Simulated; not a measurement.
# O2Cu2Cs2, PBE +U: a self-consistent calculation at fixed positions

Program: an electronic-structure code (development build), plane waves with its own PAW datasets. The cell is strained, with displaced atoms. It was generated, and needn't be a real material.

## Input

Lengths are in Å, energies in eV and positions fractional. Keys for the starting density, mixing and convergence are left out.

```yaml
crystal:
  lattice:
    - [5.970231, -0.055596, -0.019257]
    - [3.03336, -5.162848, -0.032805]
    - [0.016603, -0.023027, -5.000267]
  atoms:
    - { symbol: O, position: [0.839505, 0.273637, 0.74627] }
    - { symbol: O, position: [0.186884, 0.717427, 0.240758] }
    - { symbol: Cu, position: [0.96041, 0.016172, 0.020429] }
    - { symbol: Cu, position: [0.023071, 0.983821, 0.519922] }
    - { symbol: Cs, position: [0.33134, 0.364805, 0.729607] }
    - { symbol: Cs, position: [0.675506, 0.640792, 0.235475] }
kpoints:
  mp_grid: { grid: [4, 4, 4], shift: [0.0, 0.0, 0.5] }
magnetization:
  spin_polarized: true
scf:
  occupations: { method: methfessel_paxton, width: 0.1123 }
hamiltonian:
  pseudopotentials: { kind: paw }
  xc: pbe
  hubbard: { projectors: atomic, sites: [{ species: Cu, l: d, u_eff: 1.21 }] }
basis:
  ecutwfc: 420
```

## Result

- Free energy: -25726.8224 eV per cell, -4287.8037 eV per atom (its zero depends on the PAW datasets)
- Energy extrapolated to zero smearing: -25726.8224 eV per cell
- Valence electrons: 68
- k-points at the start of the run: 32
- Spin: collinear, with every site's spin moment under 0.01 μB

Electrons near each atom are the smooth valence density's integral over a sphere (radii in Å: O 0.95, Cu 1.40, Cs 1.40). The spheres may overlap, only waves up to 11 Å⁻¹ are summed, and the values aren't ionic charges.

| Atom | Electrons |
|---|---|
| O 1 | 5.59 |
| O 2 | 5.57 |
| Cu 3 | 18.88 |
| Cu 4 | 18.84 |
| Cs 5 | 6.72 |
| Cs 6 | 6.72 |

Long-wave Fourier components of the smooth valence density, as the integral over the cell of the density times exp(-iG·r), in electrons:

| h k l | d, Å | Re | Im |
|---|---|---|---|
| 1 1 0 | 5.203 | 38.7 | 1.48 |
| 0 1 0 | 5.134 | 24.3 | 0.08 |
| 1 0 0 | 5.119 | 33.2 | 1.44 |
| 0 0 1 | 5.000 | -0.02 | -0.09 |
| 1 1 1 | 3.624 | -1.14 | 2.29 |
| 0 1 1 | 3.598 | 15.8 | -1.92 |
| 1 1 -1 | 3.587 | 1.08 | 2.42 |
| 1 0 1 | 3.579 | -1.06 | 7.04 |
| 1 0 -1 | 3.575 | 0.70 | 5.88 |
| 0 1 -1 | 3.566 | -15.5 | -2.17 |
| 1 2 0 | 2.994 | 28.0 | 1.37 |
| 2 1 0 | 2.985 | 41.4 | 1.42 |
| 1 -1 0 | 2.946 | 24.7 | 2.36 |
| 2 2 0 | 2.602 | 25.3 | 2.77 |

This state isn't known to be the ground state.
